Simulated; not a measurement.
# SC2H6, revPBE: a self-consistent calculation at fixed positions

Program: an electronic-structure code (development build), plane waves with its own PAW datasets. The system is an isolated atom, molecule or cluster in a periodic box.

## Input

Lengths are in Å, energies in eV and positions fractional. Keys for the starting density, mixing and convergence are left out.

```yaml
crystal:
  lattice:
    - [10.545934, 0.0, 0.0]
    - [0.0, 9.88062, 0.0]
    - [0.0, 0.0, 11.119223]
  atoms:
    - { symbol: S, position: [0.636921421, 0.594423133, 0.53913029] }
    - { symbol: C, position: [0.531598114, 0.461776422, 0.496604488] }
    - { symbol: C, position: [0.422829404, 0.518838977, 0.422111357] }
    - { symbol: H, position: [0.592088577, 0.612473431, 0.655641145] }
    - { symbol: H, position: [0.583404116, 0.387526569, 0.445982518] }
    - { symbol: H, position: [0.493103851, 0.412571485, 0.574665148] }
    - { symbol: H, position: [0.363078579, 0.435883471, 0.391676639] }
    - { symbol: H, position: [0.46030351, 0.56891882, 0.344358855] }
    - { symbol: H, position: [0.369872541, 0.588619598, 0.474413647] }
kpoints:
  mp_grid: { grid: [1, 1, 1], shift: [0.0, 0.0, 0.0] }
magnetization:
  spin_polarized: false
scf:
  occupations: { method: fermi_dirac }
  lower_state_search: "off"
hamiltonian:
  pseudopotentials: { kind: paw }
  xc: revpbe
basis:
  ecutwfc: 420
```

## Result

- Free energy: -1505.5445 eV per cell, -167.2827 eV per atom (its zero depends on the PAW datasets)
- Energy extrapolated to zero smearing: -1505.5445 eV per cell
- Valence electrons: 20
- k-points at the start of the run: 1
- Spin: not polarised

Electrons near each atom are the smooth valence density's integral over a sphere (radii in Å: S 1.32, C 1.06, H 0.66). The spheres may overlap, only waves up to 11 Å⁻¹ are summed, and the values aren't ionic charges.

| Atom | Electrons |
|---|---|
| S 1 | 5.67 |
| C 2 | 4.61 |
| C 3 | 4.70 |
| H 4 | 0.73 |
| H 5 | 0.91 |
| H 6 | 0.90 |
| H 7 | 0.89 |
| H 8 | 0.91 |
| H 9 | 0.92 |

Long-wave Fourier components of the smooth valence density, as its integral over the cell times exp(-iG·r), in electrons:

| h k l | d, Å | Re | Im |
|---|---|---|---|
| 0 0 1 | 11.119 | -17.3 | -1.18 |
| 1 0 0 | 10.546 | -15.5 | 2.59 |
| 0 1 0 | 9.881 | -16.9 | 2.76 |
| 1 0 1 | 7.652 | 10.6 | -1.25 |
| 1 0 -1 | 7.652 | 16.2 | -3.76 |
| 0 1 1 | 7.386 | 13.9 | -0.82 |
| 0 1 -1 | 7.386 | 15.4 | -3.58 |
| 1 1 0 | 7.210 | 11.5 | -3.04 |
| 1 -1 0 | 7.210 | 15.0 | -0.14 |
| 1 1 1 | 6.050 | -7.26 | 0.37 |
| 1 1 -1 | 6.050 | -12.8 | 4.91 |
| 1 -1 1 | 6.050 | -10.9 | 0.11 |
| 1 -1 -1 | 6.050 | -14.9 | 1.05 |
| 0 0 2 | 5.560 | 11.2 | 1.73 |

This state isn't known to be the ground state.
